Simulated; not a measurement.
# KScS2, a composed functional: a self-consistent calculation at fixed positions

Program: an electronic-structure code (development build), plane waves with its own PAW datasets. The cell matches entry 2020007 of the Crystallography Open Database, at 1.043 times its volume per atom.

## Input

Lengths are in Å, energies in eV and positions fractional. Keys for the starting density, mixing and convergence are left out.

```yaml
crystal:
  lattice:
    - [3.864105, 0.0, 0.0]
    - [-1.932053, 3.346417, 0.0]
    - [0.0, -2.230941, 7.341323]
  atoms:
    - { symbol: K, position: [0.0, 0.0, 0.0] }
    - { symbol: Sc, position: [0.5, 0.0, 0.5] }
    - { symbol: S, position: [0.23113, 0.46226, 0.69339] }
    - { symbol: S, position: [0.76887, 0.53774, 0.30661] }
kpoints:
  mp_grid: { grid: [5, 6, 3], shift: [0.0, 0.5, 0.0] }
magnetization:
  spin_polarized: false
scf:
  occupations: { method: fermi_dirac, width: 0.0142 }
  lower_state_search: "off"
hamiltonian:
  pseudopotentials: { kind: paw }
  xc: { exchange: slater, correlation: vwn5 }
basis:
  ecutwfc: 420
```

## Result

- Free energy: -5332.2965 eV per cell, -1333.0741 eV per atom (its zero depends on the PAW datasets)
- Energy extrapolated to zero smearing: -5332.2965 eV per cell
- Valence electrons: 32
- k-points at the start of the run: 45
- Spin: not polarised

Electrons near each atom are the smooth valence density's integral over a sphere (radii in Å: K 1.40, Sc 1.40, S 1.32). The spheres may overlap, only waves up to 11 Å⁻¹ are summed, and the values aren't ionic charges.

| Atom | Electrons |
|---|---|
| K 1 | 7.86 |
| Sc 2 | 9.48 |
| S 3 | 5.33 |
| S 4 | 5.33 |

Long-wave Fourier components of the smooth valence density, as its integral over the cell times exp(-iG·r), in electrons:

| h k l | d, Å | Re | Im |
|---|---|---|---|
| 0 0 1 | 7.341 | -5.54 | 0.00 |
| 0 0 2 | 3.671 | 7.69 | 0.00 |
| 0 1 -1 | 3.308 | -0.50 | 0.00 |
| 1 -1 0 | 3.308 | -0.50 | 0.00 |
| 1 0 0 | 3.308 | -0.50 | 0.00 |
| 0 1 0 | 3.202 | 6.15 | 0.00 |
| 1 0 -1 | 3.202 | 6.15 | 0.00 |
| 1 -1 1 | 3.202 | 6.15 | 0.00 |
| 0 1 -2 | 2.860 | 15.2 | 0.00 |
| 1 0 1 | 2.860 | 15.2 | 0.00 |
| 1 -1 -1 | 2.860 | 15.2 | 0.00 |
| 0 1 1 | 2.665 | 1.18 | 0.00 |
| 1 0 -2 | 2.665 | 1.19 | 0.00 |
| 1 -1 2 | 2.665 | 1.19 | 0.00 |

This state isn't known to be the ground state.
